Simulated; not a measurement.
# Si4P4O2, a composed functional: a self-consistent calculation at fixed positions

Program: an electronic-structure code (development build), plane waves with its own PAW datasets. The cell is a known structure type with other elements put in, at an estimated volume. It was generated, and needn't be a real material.

## Input

Lengths are in Å, energies in eV and positions fractional. Keys for the starting density, mixing and convergence are left out.

```yaml
crystal:
  lattice:
    - [5.091625, 3.146725, 0.0]
    - [5.091625, -3.146725, 0.0]
    - [0.0, 0.0, -5.582634]
  atoms:
    - { symbol: Si, position: [0.322, 0.024, 0.679] }
    - { symbol: Si, position: [0.678, 0.976, 0.179] }
    - { symbol: Si, position: [0.976, 0.678, 0.679] }
    - { symbol: Si, position: [0.024, 0.322, 0.179] }
    - { symbol: P, position: [0.341, 0.069, 0.334] }
    - { symbol: P, position: [0.659, 0.931, 0.834] }
    - { symbol: P, position: [0.931, 0.659, 0.334] }
    - { symbol: P, position: [0.069, 0.341, 0.834] }
    - { symbol: O, position: [0.246, 0.754, 0.77] }
    - { symbol: O, position: [0.754, 0.246, 0.27] }
kpoints:
  mp_grid: { grid: [2, 2, 2], shift: [0, 0, 0] }
magnetization:
  spin_polarized: false
scf:
  occupations: { method: fermi_dirac, width: 0.0899 }
hamiltonian:
  pseudopotentials: { kind: paw }
  xc: { exchange: pbesol, correlation: pbesol, exx: { coeff: 0.221 } }
basis:
  ecutwfc: 420
```

## Result

The hybrid ran on the mesh above. Its free energy and density were then corrected to a 4×4×3 mesh, by adding the change that a PBEsol run showed between the two meshes.

- Free energy: -6601.0721 eV per cell, -660.1072 eV per atom (its zero depends on the PAW datasets)
- Valence electrons: 48
- k-points at the start of the run: 6
- Spin: not polarised

Electrons near each atom are the smooth valence density's integral over a sphere (radii in Å: Si 1.40, P 1.39, O 0.95). The spheres may overlap, only waves up to 11 Å⁻¹ are summed, and the values aren't ionic charges.

| Atom | Electrons |
|---|---|
| Si 1 | 4.57 |
| Si 2 | 4.57 |
| Si 3 | 4.57 |
| Si 4 | 4.57 |
| P 5 | 5.45 |
| P 6 | 5.45 |
| P 7 | 5.45 |
| P 8 | 5.45 |
| O 9 | 5.61 |
| O 10 | 5.61 |

Long-wave Fourier components of the smooth valence density, as its integral over the cell times exp(-iG·r), in electrons:

| h k l | d, Å | Re | Im |
|---|---|---|---|
| 0 1 0 | 5.354 | 5.60 | 0.00 |
| 1 0 0 | 5.354 | 5.60 | 0.00 |
| 1 1 0 | 5.092 | -6.33 | 0.00 |
| 0 1 1 | 3.864 | -10.3 | -0.94 |
| 0 1 -1 | 3.864 | 10.3 | -0.94 |
| 1 0 1 | 3.864 | 10.3 | 0.94 |
| 1 0 -1 | 3.864 | -10.3 | 0.94 |
| 1 -1 0 | 3.147 | -11.6 | 0.00 |
| 2 1 0 | 2.988 | -5.89 | 0.00 |
| 1 2 0 | 2.988 | -5.89 | 0.00 |
| 0 0 2 | 2.791 | -13.4 | 5.22 |
| 1 -1 1 | 2.741 | -2.11 | 4.50 |
| 1 -1 -1 | 2.741 | 2.11 | 4.50 |
| 0 2 0 | 2.677 | -7.18 | 0.00 |

This state isn't known to be the ground state.
